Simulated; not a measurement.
# Mg4Ba4Ge4, r2SCAN: a self-consistent calculation at fixed positions

Program: an electronic-structure code (development build), plane waves with its own PAW datasets. The cell is disordered. It was generated, and needn't be a real material.

## Input

Lengths are in Å, energies in eV and positions fractional. Keys for the starting density, mixing and convergence are left out.

```yaml
crystal:
  lattice:
    - [6.523477, 0.795208, 0.837359]
    - [-0.352136, 6.593929, -0.059164]
    - [-0.786734, -1.414528, 8.020703]
  atoms:
    - { symbol: Mg, position: [0.347765, 0.20915, 0.621388] }
    - { symbol: Mg, position: [0.376271, 0.647332, 0.653282] }
    - { symbol: Mg, position: [0.643476, 0.133249, 0.860382] }
    - { symbol: Mg, position: [0.129477, 0.580468, 0.23872] }
    - { symbol: Ba, position: [0.613501, 0.469342, 0.282546] }
    - { symbol: Ba, position: [0.966889, 0.912934, 0.566632] }
    - { symbol: Ba, position: [0.818821, 0.68363, 0.93187] }
    - { symbol: Ba, position: [0.298621, 0.925661, 0.045494] }
    - { symbol: Ge, position: [0.668746, 0.990919, 0.282844] }
    - { symbol: Ge, position: [0.717869, 0.352966, 0.626688] }
    - { symbol: Ge, position: [0.035421, 0.331197, 0.4463] }
    - { symbol: Ge, position: [0.270778, 0.365146, 0.944838] }
kpoints:
  mp_grid: { grid: [3, 3, 3], shift: [0.0, 0.0, 0.5] }
magnetization:
  spin_polarized: false
scf:
  occupations: { method: fermi_dirac }
  lower_state_search: "off"
hamiltonian:
  pseudopotentials: { kind: paw }
  xc: r2scan
basis:
  ecutwfc: 500
```

## Result

- Free energy: -48775.0859 eV per cell, -4064.5905 eV per atom (its zero depends on the PAW datasets)
- Energy extrapolated to zero smearing: -48774.9683 eV per cell
- Valence electrons: 136
- k-points at the start of the run: 14
- Spin: not polarised

Electrons near each atom are the smooth valence density's integral over a sphere (radii in Å: Mg 1.40, Ba 1.40, Ge 1.40). The spheres may overlap, only waves up to 11 Å⁻¹ are summed, and the values aren't ionic charges.

| Atom | Electrons |
|---|---|
| Mg 1 | 8.96 |
| Mg 2 | 8.84 |
| Mg 3 | 8.98 |
| Mg 4 | 8.99 |
| Ba 5 | 7.46 |
| Ba 6 | 7.48 |
| Ba 7 | 7.45 |
| Ba 8 | 7.45 |
| Ge 9 | 12.75 |
| Ge 10 | 13.05 |
| Ge 11 | 12.92 |
| Ge 12 | 12.87 |

Long-wave Fourier components of the smooth valence density, as the integral over the cell of the density times exp(-iG·r), in electrons:

| h k l | d, Å | Re | Im |
|---|---|---|---|
| 0 0 1 | 8.053 | -11.2 | 4.92 |
| 1 0 0 | 6.609 | -6.53 | 1.20 |
| 0 1 0 | 6.485 | -11.9 | -21.3 |
| 0 1 -1 | 5.554 | -7.57 | 15.0 |
| 1 0 1 | 5.161 | -7.09 | -19.5 |
| 1 0 -1 | 5.058 | -12.8 | 0.02 |
| 1 1 0 | 4.797 | -7.07 | 18.4 |
| 0 1 1 | 4.663 | 16.6 | 7.92 |
| 1 -1 0 | 4.477 | -9.54 | 9.50 |
| 1 1 -1 | 4.349 | -15.5 | 1.78 |
| 1 -1 1 | 4.161 | 18.0 | 4.42 |
| 0 0 2 | 4.026 | 1.50 | -1.85 |
| 1 1 1 | 3.925 | -9.82 | 26.1 |
| 0 1 -2 | 3.730 | -9.53 | -14.9 |

This state isn't known to be the ground state.
